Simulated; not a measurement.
# Tl4Si3, r2SCAN: a self-consistent calculation at fixed positions

Program: an electronic-structure code (development build), plane waves with its own PAW datasets. The cell is a known structure type with other elements put in, at an estimated volume. It was generated, and needn't be a real material.

## Input

Lengths are in Å, energies in eV and positions fractional. Keys for the starting density, mixing and convergence are left out.

```yaml
crystal:
  lattice:
    - [1.92968, 3.342299, 0.0]
    - [-1.92968, 3.342299, 0.0]
    - [0.0, -2.228199, 12.148456]
  atoms:
    - { symbol: Tl, position: [0.142, 0.142, 0.426] }
    - { symbol: Tl, position: [0.858, 0.858, 0.574] }
    - { symbol: Tl, position: [0.287, 0.287, 0.861] }
    - { symbol: Tl, position: [0.713, 0.713, 0.139] }
    - { symbol: Si, position: [0.0, 0.0, 0.0] }
    - { symbol: Si, position: [0.426, 0.426, 0.278] }
    - { symbol: Si, position: [0.574, 0.574, 0.722] }
kpoints:
  mp_grid: { grid: [5, 5, 2], shift: [0.0, 0.0, 0.5] }
magnetization:
  spin_polarized: false
scf:
  occupations: { method: fermi_dirac, width: 0.0542 }
  lower_state_search: "off"
hamiltonian:
  pseudopotentials: { kind: paw }
  xc: r2scan
basis:
  ecutwfc: 500
```

## Result

- Free energy: -47746.8560 eV per cell, -6820.9794 eV per atom (its zero depends on the PAW datasets)
- Energy extrapolated to zero smearing: -47746.8392 eV per cell
- Valence electrons: 64
- k-points at the start of the run: 15
- Spin: not polarised

Electrons near each atom are the smooth valence density's integral over a sphere (radii in Å: Tl 1.40, Si 1.40). The spheres may overlap, only waves up to 11 Å⁻¹ are summed, and the values aren't ionic charges.

| Atom | Electrons |
|---|---|
| Tl 1 | 11.43 |
| Tl 2 | 11.43 |
| Tl 3 | 11.43 |
| Tl 4 | 11.43 |
| Si 5 | 3.11 |
| Si 6 | 3.08 |
| Si 7 | 3.08 |

Long-wave Fourier components of the smooth valence density, as its integral over the cell times exp(-iG·r), in electrons:

| h k l | d, Å | Re | Im |
|---|---|---|---|
| 0 0 1 | 12.149 | -3.84 | 0.00 |
| 0 0 2 | 6.074 | 6.62 | 0.00 |
| 0 0 3 | 4.050 | -14.7 | 0.00 |
| 0 1 0 | 3.328 | 5.02 | 0.00 |
| 1 0 0 | 3.328 | 5.02 | 0.00 |
| 1 1 -1 | 3.328 | 5.03 | 0.00 |
| 0 1 -1 | 3.288 | -13.9 | 0.00 |
| 1 0 -1 | 3.288 | -13.9 | 0.00 |
| 1 1 0 | 3.288 | -13.9 | 0.00 |
| 0 1 1 | 3.138 | -4.01 | 0.00 |
| 1 0 1 | 3.138 | -4.01 | 0.00 |
| 1 1 -2 | 3.138 | -4.02 | 0.00 |
| 0 1 -2 | 3.038 | -13.8 | 0.00 |
| 1 0 -2 | 3.038 | -13.8 | 0.00 |

This state isn't known to be the ground state.
